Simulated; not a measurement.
# Ir3CoNd, PBE: a self-consistent calculation at fixed positions

Program: an electronic-structure code (development build), plane waves with its own PAW datasets. The cell is a known structure type with other elements put in, then strained and with its atoms displaced. It was generated, and needn't be a real material.

## Input

Lengths are in Å, energies in eV and positions fractional. Keys for the starting density, mixing and convergence are left out.

```yaml
crystal:
  lattice:
    - [4.086015, 0.019759, 0.033698]
    - [0.019759, 4.11231, 0.039811]
    - [0.033698, 0.039811, 4.045426]
  atoms:
    - { symbol: Ir, position: [0.49201, 0.500502, 0.009365] }
    - { symbol: Ir, position: [0.00195, 0.530488, 0.486683] }
    - { symbol: Ir, position: [0.512259, 0.989016, 0.49511] }
    - { symbol: Co, position: [0.504304, 0.501787, 0.505449] }
    - { symbol: Nd, position: [0.033606, 0.014047, 0.027801] }
kpoints:
  mp_grid: { grid: [5, 5, 5], shift: [0.5, 0.5, 0.5] }
magnetization:
  spin_polarized: false
scf:
  occupations: { method: fermi_dirac }
  lower_state_search: "off"
hamiltonian:
  pseudopotentials: { kind: paw }
  xc: pbe
basis:
  ecutwfc: 420
```

## Result

- Free energy: -48252.9438 eV per cell, -9650.5888 eV per atom (its zero depends on the PAW datasets)
- Energy extrapolated to zero smearing: -48252.6823 eV per cell
- Valence electrons: 82
- k-points at the start of the run: 63
- Spin: not polarised

Electrons near each atom are the smooth valence density's integral over a sphere (radii in Å: Ir 1.40, Co 1.39, Nd 1.40). The spheres may overlap, only waves up to 11 Å⁻¹ are summed, and the values aren't ionic charges.

| Atom | Electrons |
|---|---|
| Ir 1 | 16.95 |
| Ir 2 | 16.89 |
| Ir 3 | 16.87 |
| Co 4 | 21.02 |
| Nd 5 | 12.04 |

Long-wave Fourier components of the smooth valence density, as its integral over the cell times exp(-iG·r), in electrons:

| h k l | d, Å | Re | Im |
|---|---|---|---|
| 0 1 0 | 4.112 | -17.7 | 2.68 |
| 1 0 0 | 4.085 | -18.0 | -1.36 |
| 0 0 1 | 4.044 | -17.9 | -3.28 |
| 1 1 0 | 2.912 | 8.93 | 0.17 |
| 0 1 1 | 2.912 | 8.83 | -3.64 |
| 1 0 1 | 2.898 | 8.54 | -4.22 |
| 1 -1 0 | 2.885 | 9.17 | -0.79 |
| 0 1 -1 | 2.856 | 8.56 | -2.65 |
| 1 0 -1 | 2.851 | 8.97 | -1.27 |
| 1 1 1 | 2.392 | 15.8 | -2.09 |
| 1 -1 -1 | 2.351 | 15.6 | 0.26 |
| 1 -1 1 | 2.346 | 15.2 | 0.29 |
| 1 1 -1 | 2.335 | 15.2 | -2.08 |
| 0 2 0 | 2.056 | 30.5 | -2.24 |

This state isn't known to be the ground state.
